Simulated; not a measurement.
# PrS2Na, r2SCAN: a self-consistent calculation at fixed positions

Program: an electronic-structure code (development build), plane waves with its own PAW datasets. The cell is a known structure type with other elements put in, at an estimated volume. It was generated, and needn't be a real material.

## Input

Lengths are in Å, energies in eV and positions fractional. Keys for the starting density, mixing and convergence are left out.

```yaml
crystal:
  lattice:
    - [1.989773, 3.446387, 0.0]
    - [-1.989773, 3.446387, 0.0]
    - [0.0, -2.297588, 6.724473]
  atoms:
    - { symbol: Pr, position: [0.0, 0.0, 0.0] }
    - { symbol: S, position: [0.25716, 0.25716, 0.77148] }
    - { symbol: S, position: [0.74284, 0.74284, 0.22852] }
    - { symbol: Na, position: [0.5, 0.5, 0.5] }
kpoints:
  mp_grid: { grid: [5, 5, 3], shift: [0.5, 0.5, 0.0] }
magnetization:
  spin_polarized: false
scf:
  occupations: { method: fermi_dirac }
  lower_state_search: standard
hamiltonian:
  pseudopotentials: { kind: paw }
  xc: r2scan
basis:
  ecutwfc: 500
```

## Result

- Free energy: -10255.7723 eV per cell, -2563.9431 eV per atom (its zero depends on the PAW datasets)
- Energy extrapolated to zero smearing: -10255.6197 eV per cell
- Valence electrons: 34
- k-points at the start of the run: 24
- Spin: not polarised

Electrons near each atom are the smooth valence density's integral over a sphere (radii in Å: Pr 1.40, S 1.32, Na 1.40). The spheres may overlap, only waves up to 11 Å⁻¹ are summed, and the values aren't ionic charges.

| Atom | Electrons |
|---|---|
| Pr 1 | 10.45 |
| S 2 | 5.45 |
| S 3 | 5.45 |
| Na 4 | 8.24 |

Long-wave Fourier components of the smooth valence density, as its integral over the cell times exp(-iG·r), in electrons:

| h k l | d, Å | Re | Im |
|---|---|---|---|
| 0 0 1 | 6.724 | 3.79 | 0.00 |
| 1 1 -1 | 3.397 | -0.76 | 0.00 |
| 0 1 0 | 3.397 | -0.76 | 0.00 |
| 1 0 0 | 3.397 | -0.76 | 0.00 |
| 0 0 2 | 3.362 | 7.25 | 0.00 |
| 1 1 0 | 3.261 | 6.96 | 0.00 |
| 0 1 -1 | 3.261 | 6.96 | 0.00 |
| 1 0 -1 | 3.261 | 6.96 | 0.00 |
| 1 1 -2 | 2.845 | 16.5 | 0.00 |
| 0 1 1 | 2.845 | 16.5 | 0.00 |
| 1 0 1 | 2.845 | 16.5 | 0.00 |
| 0 1 -2 | 2.620 | -2.70 | 0.00 |
| 1 0 -2 | 2.620 | -2.70 | 0.00 |
| 1 1 1 | 2.620 | -2.70 | 0.00 |

This state isn't known to be the ground state.
